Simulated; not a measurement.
# Bi4Cu4, PBE: a self-consistent calculation at fixed positions

Program: an electronic-structure code (development build), plane waves with its own PAW datasets. The cell is disordered. It was generated, and needn't be a real material.

## Input

Lengths are in Å, energies in eV and positions fractional. Keys for the starting density, mixing and convergence are left out.

```yaml
crystal:
  lattice:
    - [5.627603, 0.618653, -1.170989]
    - [-0.494584, 5.388633, 0.271229]
    - [-0.672882, 0.204016, 6.355286]
  atoms:
    - { symbol: Bi, position: [0.299163, 0.546557, 0.733447] }
    - { symbol: Bi, position: [0.858867, 0.239539, 0.74237] }
    - { symbol: Cu, position: [0.430981, 0.040601, 0.933186] }
    - { symbol: Cu, position: [0.833853, 0.801834, 0.503118] }
    - { symbol: Bi, position: [0.033637, 0.299703, 0.265433] }
    - { symbol: Bi, position: [0.263324, 0.79707, 0.283083] }
    - { symbol: Cu, position: [0.538789, 0.347985, 0.278887] }
    - { symbol: Cu, position: [0.795323, 0.697112, 0.929911] }
kpoints:
  mp_grid: { grid: [3, 4, 3], shift: [0.0, 0.0, 0.0] }
magnetization:
  spin_polarized: false
scf:
  occupations: { method: fermi_dirac }
  lower_state_search: "off"
hamiltonian:
  pseudopotentials: { kind: paw }
  xc: pbe
basis:
  ecutwfc: 420
```

## Result

- Free energy: -76083.1909 eV per cell, -9510.3989 eV per atom (its zero depends on the PAW datasets)
- Energy extrapolated to zero smearing: -76083.1250 eV per cell
- Valence electrons: 136
- k-points at the start of the run: 19
- Spin: not polarised

Electrons near each atom are the smooth valence density's integral over a sphere (radii in Å: Bi 1.40, Cu 1.40). The spheres may overlap, only waves up to 11 Å⁻¹ are summed, and the values aren't ionic charges.

| Atom | Electrons |
|---|---|
| Bi 1 | 12.80 |
| Bi 2 | 12.79 |
| Cu 3 | 18.15 |
| Cu 4 | 18.14 |
| Bi 5 | 12.82 |
| Bi 6 | 12.87 |
| Cu 7 | 18.21 |
| Cu 8 | 18.21 |

Long-wave Fourier components of the smooth valence density, as the integral over the cell of the density times exp(-iG·r), in electrons:

| h k l | d, Å | Re | Im |
|---|---|---|---|
| 0 0 1 | 6.070 | 5.58 | -2.03 |
| 1 0 0 | 5.511 | -4.34 | 11.9 |
| 0 1 0 | 5.392 | -4.17 | 5.88 |
| 1 0 -1 | 4.880 | -4.37 | -9.63 |
| 0 1 1 | 4.242 | -4.27 | 0.73 |
| 1 1 0 | 3.926 | -12.2 | 9.10 |
| 0 1 -1 | 3.848 | 17.7 | -8.40 |
| 1 -1 0 | 3.785 | 4.62 | -13.4 |
| 1 -1 -1 | 3.704 | 1.28 | -11.9 |
| 1 0 1 | 3.577 | -24.5 | 2.02 |
| 1 1 -1 | 3.538 | -19.9 | -0.02 |
| 1 1 1 | 3.099 | -22.2 | -30.6 |
| 1 0 -2 | 3.081 | 9.06 | 35.5 |
| 0 0 2 | 3.035 | -10.8 | 29.1 |

This state isn't known to be the ground state.
